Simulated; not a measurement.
# Pd2Ce2, r2SCAN: a self-consistent calculation at fixed positions

Program: an electronic-structure code (development build), plane waves with its own PAW datasets. The cell is a known structure type with other elements put in, at an estimated volume. It was generated, and needn't be a real material.

## Input

Lengths are in Å, energies in eV and positions fractional. Keys for the starting density, mixing and convergence are left out.

```yaml
crystal:
  lattice:
    - [7.17531148, 0.0, 0.0]
    - [0.0, 3.58765574, 0.0]
    - [0.0, 0.0, 3.58765574]
  atoms:
    - { symbol: Pd, position: [0.0, 0.0, 0.0], spin: 1.0 }
    - { symbol: Pd, position: [0.5, 0.0, 0.0], spin: 1.0 }
    - { symbol: Ce, position: [0.25, 0.5, 0.5], spin: 1.0 }
    - { symbol: Ce, position: [0.75, 0.5, 0.5], spin: 1.0 }
kpoints:
  mp_grid: { grid: [3, 5, 5], shift: [0.0, 0.0, 0.0] }
magnetization:
  spin_polarized: true
scf:
  occupations: { method: cold, width: 0.0912 }
hamiltonian:
  pseudopotentials: { kind: paw }
  xc: r2scan
basis:
  ecutwfc: 500
```

## Result

- Free energy: -27153.6444 eV per cell, -6788.4111 eV per atom (its zero depends on the PAW datasets)
- Energy extrapolated to zero smearing: -27153.6455 eV per cell
- Valence electrons: 60
- k-points at the start of the run: 38 (the crystal's symmetry wasn't imposed)
- Spin: collinear
- Total spin moment of the cell: about 2.7 μB

Electrons near each atom are the smooth valence density's integral over a sphere (radii in Å: Pd 1.40, Ce 1.40). The spheres may overlap, only waves up to 11 Å⁻¹ are summed, and the values aren't ionic charges. The spin moments are the program's own, from other spheres that don't overlap.

| Atom | Electrons | Spin moment, μB |
|---|---|---|
| Pd 1 | 17.35 | 0.02 |
| Pd 2 | 17.35 | 0.02 |
| Ce 3 | 9.37 | 1.10 |
| Ce 4 | 9.37 | 1.10 |

Long-wave Fourier components of the smooth valence density, as the integral over the cell of the density times exp(-iG·r), in electrons:

| h k l | d, Å | Re | Im |
|---|---|---|---|
| 0 0 1 | 3.588 | 14.6 | 0.00 |
| 0 1 0 | 3.588 | 14.6 | 0.00 |
| 2 0 0 | 3.588 | 14.7 | 0.00 |
| 0 1 1 | 2.537 | 26.6 | 0.00 |
| 0 1 -1 | 2.537 | 26.6 | 0.00 |
| 2 0 1 | 2.537 | 26.5 | 0.00 |
| 2 0 -1 | 2.537 | 26.6 | 0.00 |
| 2 1 0 | 2.537 | 26.5 | 0.00 |
| 2 -1 0 | 2.537 | 26.6 | 0.00 |
| 2 1 1 | 2.071 | 11.7 | 0.00 |
| 2 1 -1 | 2.071 | 11.7 | 0.00 |
| 2 -1 1 | 2.071 | 11.7 | 0.00 |
| 2 -1 -1 | 2.071 | 11.7 | 0.00 |
| 0 0 2 | 1.794 | 13.9 | 0.00 |

This state isn't known to be the ground state. An open f shell has many self-consistent states, and a run often ends in a higher one.
